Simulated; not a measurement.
# Al2C2Mg, r2SCAN: a self-consistent calculation at fixed positions

Program: an electronic-structure code (development build), plane waves with its own PAW datasets. The cell is disordered. It was generated, and needn't be a real material.

## Input

Lengths are in Å, energies in eV and positions fractional. Keys for the starting density, mixing and convergence are left out.

```yaml
crystal:
  lattice:
    - [3.806242, -0.645282, 1.133482]
    - [-0.713138, 4.424915, -0.043607]
    - [-2.917069, 0.623345, 3.1224]
  atoms:
    - { symbol: Al, position: [0.948743, 0.203394, 0.321148] }
    - { symbol: Al, position: [0.553752, 0.825967, 0.783666] }
    - { symbol: C, position: [0.932258, 0.428181, 0.787253] }
    - { symbol: C, position: [0.450089, 0.305561, 0.828318] }
    - { symbol: Mg, position: [0.238888, 0.843443, 0.149235] }
kpoints:
  mp_grid: { grid: [5, 4, 5], shift: [0.0, 0.0, 0.0] }
magnetization:
  spin_polarized: false
scf:
  occupations: { method: fermi_dirac }
  lower_state_search: "off"
hamiltonian:
  pseudopotentials: { kind: paw }
  xc: r2scan
basis:
  ecutwfc: 500
```

## Result

- Free energy: -3503.3326 eV per cell, -700.6665 eV per atom (its zero depends on the PAW datasets)
- Energy extrapolated to zero smearing: -3503.3079 eV per cell
- Valence electrons: 24
- k-points at the start of the run: 51
- Spin: not polarised

Electrons near each atom are the smooth valence density's integral over a sphere (radii in Å: Al 1.40, C 1.06, Mg 1.40). The spheres may overlap, only waves up to 11 Å⁻¹ are summed, and the values aren't ionic charges.

| Atom | Electrons |
|---|---|
| Al 1 | 2.23 |
| Al 2 | 2.28 |
| C 3 | 3.43 |
| C 4 | 3.60 |
| Mg 5 | 9.48 |

Long-wave Fourier components of the smooth valence density, as its integral over the cell times exp(-iG·r), in electrons:

| h k l | d, Å | Re | Im |
|---|---|---|---|
| 0 1 0 | 4.229 | 1.77 | 2.54 |
| 0 0 1 | 3.811 | 6.41 | -0.96 |
| 1 0 0 | 3.478 | 0.38 | -6.71 |
| 1 0 -1 | 3.354 | 5.57 | -3.03 |
| 1 -1 -1 | 3.186 | -1.28 | -7.14 |
| 1 -1 0 | 3.057 | -6.60 | -5.22 |
| 0 1 1 | 3.014 | 8.30 | -3.40 |
| 0 1 -1 | 2.678 | -5.14 | 7.69 |
| 1 1 0 | 2.424 | 4.40 | -2.74 |
| 1 1 -1 | 2.288 | 5.71 | 4.01 |
| 1 0 1 | 2.161 | -4.88 | -3.75 |
| 1 -2 -1 | 2.132 | -3.92 | -4.70 |
| 0 2 0 | 2.115 | -2.30 | 7.25 |
| 1 -1 -2 | 2.096 | 4.40 | -2.80 |

This state isn't known to be the ground state.
